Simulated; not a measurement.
# IF2, r2SCAN50: a self-consistent calculation at fixed positions

Program: an electronic-structure code (development build), plane waves with its own PAW datasets. The system is an isolated atom, molecule or cluster in a periodic box.

## Input

Lengths are in Å, energies in eV and positions fractional. Keys for the starting density, mixing and convergence are left out.

```yaml
crystal:
  lattice:
    - [12.853802, 0.0, 0.0]
    - [0.0, 12.853802, 0.0]
    - [0.0, 0.0, 12.853802]
  atoms:
    - { symbol: I, position: [0.5, 0.5, 0.5], spin: 1.0 }
    - { symbol: F, position: [0.5, 0.5, 0.646920403] }
    - { symbol: F, position: [0.5, 0.5, 0.353079597] }
kpoints:
  mp_grid: { grid: [1, 1, 1], shift: [0, 0, 0] }
magnetization:
  spin_polarized: true
scf:
  occupations: { method: methfessel_paxton, width: 0.1681 }
hamiltonian:
  pseudopotentials: { kind: paw }
  xc: r2scan50
basis:
  ecutwfc: 500
```

## Result

- Free energy: -9142.1742 eV per cell, -3047.3914 eV per atom (its zero depends on the PAW datasets)
- Energy extrapolated to zero smearing: -9142.1742 eV per cell
- Valence electrons: 31
- k-points at the start of the run: 1
- Spin: collinear
- Total spin moment of the cell: about 1.0 μB

Electrons near each atom are the smooth valence density's integral over a sphere (radii in Å: I 1.40, F 0.96). The spheres may overlap, only waves up to 11 Å⁻¹ are summed, and the values aren't ionic charges. The spin moments are the program's own, from other spheres that don't overlap.

| Atom | Electrons | Spin moment, μB |
|---|---|---|
| I 1 | 15.28 | 0.16 |
| F 2 | 6.80 | 0.09 |
| F 3 | 6.80 | 0.09 |

Long-wave Fourier components of the smooth valence density, as its integral over the cell times exp(-iG·r), in electrons:

| h k l | d, Å | Re | Im |
|---|---|---|---|
| 0 0 1 | 12.854 | -24.5 | 0.00 |
| 0 1 0 | 12.854 | -30.2 | 0.00 |
| 1 0 0 | 12.854 | -30.2 | 0.00 |
| 0 1 1 | 9.089 | 23.9 | 0.00 |
| 0 1 -1 | 9.089 | 23.9 | 0.00 |
| 1 0 1 | 9.089 | 23.9 | 0.00 |
| 1 0 -1 | 9.089 | 23.9 | 0.00 |
| 1 1 0 | 9.089 | 29.4 | 0.00 |
| 1 -1 0 | 9.089 | 29.6 | 0.00 |
| 1 1 1 | 7.421 | -23.2 | 0.00 |
| 1 1 -1 | 7.421 | -23.2 | 0.00 |
| 1 -1 1 | 7.421 | -23.3 | 0.00 |
| 1 -1 -1 | 7.421 | -23.3 | 0.00 |
| 0 0 2 | 6.427 | 10.7 | 0.00 |

This state isn't known to be the ground state.
